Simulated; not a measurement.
# Sr8O8, r2SCAN +U: a self-consistent calculation at fixed positions

Program: an electronic-structure code (development build), plane waves with its own PAW datasets. The cell is a crystal's, with a point defect. It was generated, and needn't be a real material.

## Input

Lengths are in Å, energies in eV and positions fractional. Keys for the starting density, mixing and convergence are left out.

```yaml
crystal:
  lattice:
    - [0.0, 5.17867701, 5.17867701]
    - [5.17867701, 0.0, 5.17867701]
    - [5.17867701, 5.17867701, 0.0]
  atoms:
    - { symbol: Sr, position: [0.0, 0.0, 0.0] }
    - { symbol: Sr, position: [0.008623595, 0.008623595, 0.491376405] }
    - { symbol: Sr, position: [0.008623595, 0.491376405, 0.008623595] }
    - { symbol: Sr, position: [0.008623595, 0.491376405, 0.491376405] }
    - { symbol: Sr, position: [0.491376405, 0.008623595, 0.008623595] }
    - { symbol: Sr, position: [0.491376405, 0.008623595, 0.491376405] }
    - { symbol: Sr, position: [0.491376405, 0.491376405, 0.008623595] }
    - { symbol: Sr, position: [0.5, 0.5, 0.5] }
    - { symbol: O, position: [0.25, 0.25, 0.25] }
    - { symbol: O, position: [0.25, 0.25, 0.75] }
    - { symbol: O, position: [0.25, 0.75, 0.25] }
    - { symbol: O, position: [0.25, 0.75, 0.75] }
    - { symbol: O, position: [0.75, 0.25, 0.25] }
    - { symbol: O, position: [0.75, 0.25, 0.75] }
    - { symbol: O, position: [0.75, 0.75, 0.25] }
    - { symbol: O, position: [0.75, 0.75, 0.75], spin: 1.0 }
kpoints:
  mp_grid: { grid: [3, 3, 3], shift: [0.0, 0.0, 0.0] }
magnetization:
  spin_polarized: true
scf:
  occupations: { method: fermi_dirac }
hamiltonian:
  pseudopotentials: { kind: paw }
  xc: r2scan
  hubbard:
    projectors: all-electron-ortho-atomic
    sites: [{ species: O, l: p, u_eff: 8.62 }]
basis:
  ecutwfc: 500
total_charge: 1
```

## Result

- Free energy: -33009.5746 eV per cell, -2063.0984 eV per atom (its zero depends on the PAW datasets)
- Energy extrapolated to zero smearing: -33009.5746 eV per cell
- Valence electrons: 127
- k-points at the start of the run: 14 (the crystal's symmetry wasn't imposed)
- Spin: collinear
- Total spin moment of the cell: about 1.0 μB

Electrons near each atom are the smooth valence density's integral over a sphere (radii in Å: Sr 1.40, O 0.95). The spheres may overlap, only waves up to 11 Å⁻¹ are summed, and the values aren't ionic charges. The spin moments are the program's own, from other spheres that don't overlap.

| Atom | Electrons | Spin moment, μB |
|---|---|---|
| Sr 1 | 8.06 | 0.00 |
| Sr 2 | 8.06 | 0.00 |
| Sr 3 | 8.06 | 0.00 |
| Sr 4 | 8.05 | 0.01 |
| Sr 5 | 8.05 | 0.01 |
| Sr 6 | 8.06 | 0.00 |
| Sr 7 | 8.06 | 0.00 |
| Sr 8 | 8.06 | 0.00 |
| O 9 | 5.81 | 0.00 |
| O 10 | 5.76 | 0.00 |
| O 11 | 5.76 | 0.00 |
| O 12 | 5.76 | 0.00 |
| O 13 | 5.76 | 0.00 |
| O 14 | 5.76 | 0.00 |
| O 15 | 5.76 | 0.00 |
| O 16 | 5.48 | 0.92 |

Long-wave Fourier components of the smooth valence density, as its integral over the cell times exp(-iG·r), in electrons:

| h k l | d, Å | Re | Im |
|---|---|---|---|
| 0 1 0 | 5.980 | 0.00 | -2.83 |
| 1 0 0 | 5.980 | 0.00 | -2.83 |
| 1 1 1 | 5.980 | 0.00 | 2.83 |
| 0 0 1 | 5.980 | 0.00 | -2.83 |
| 0 1 1 | 5.179 | 0.32 | 0.00 |
| 1 0 1 | 5.179 | 0.47 | 0.00 |
| 1 1 0 | 5.179 | 0.47 | 0.00 |
| 0 1 -1 | 3.662 | -0.30 | 0.00 |
| 1 0 -1 | 3.662 | -0.17 | 0.00 |
| 1 1 2 | 3.662 | -0.17 | 0.00 |
| 1 2 1 | 3.662 | -0.17 | 0.00 |
| 1 -1 0 | 3.662 | -0.17 | 0.00 |
| 2 1 1 | 3.662 | -0.30 | 0.00 |
| 0 2 1 | 3.123 | 0.00 | -0.35 |

This state isn't known to be the ground state.
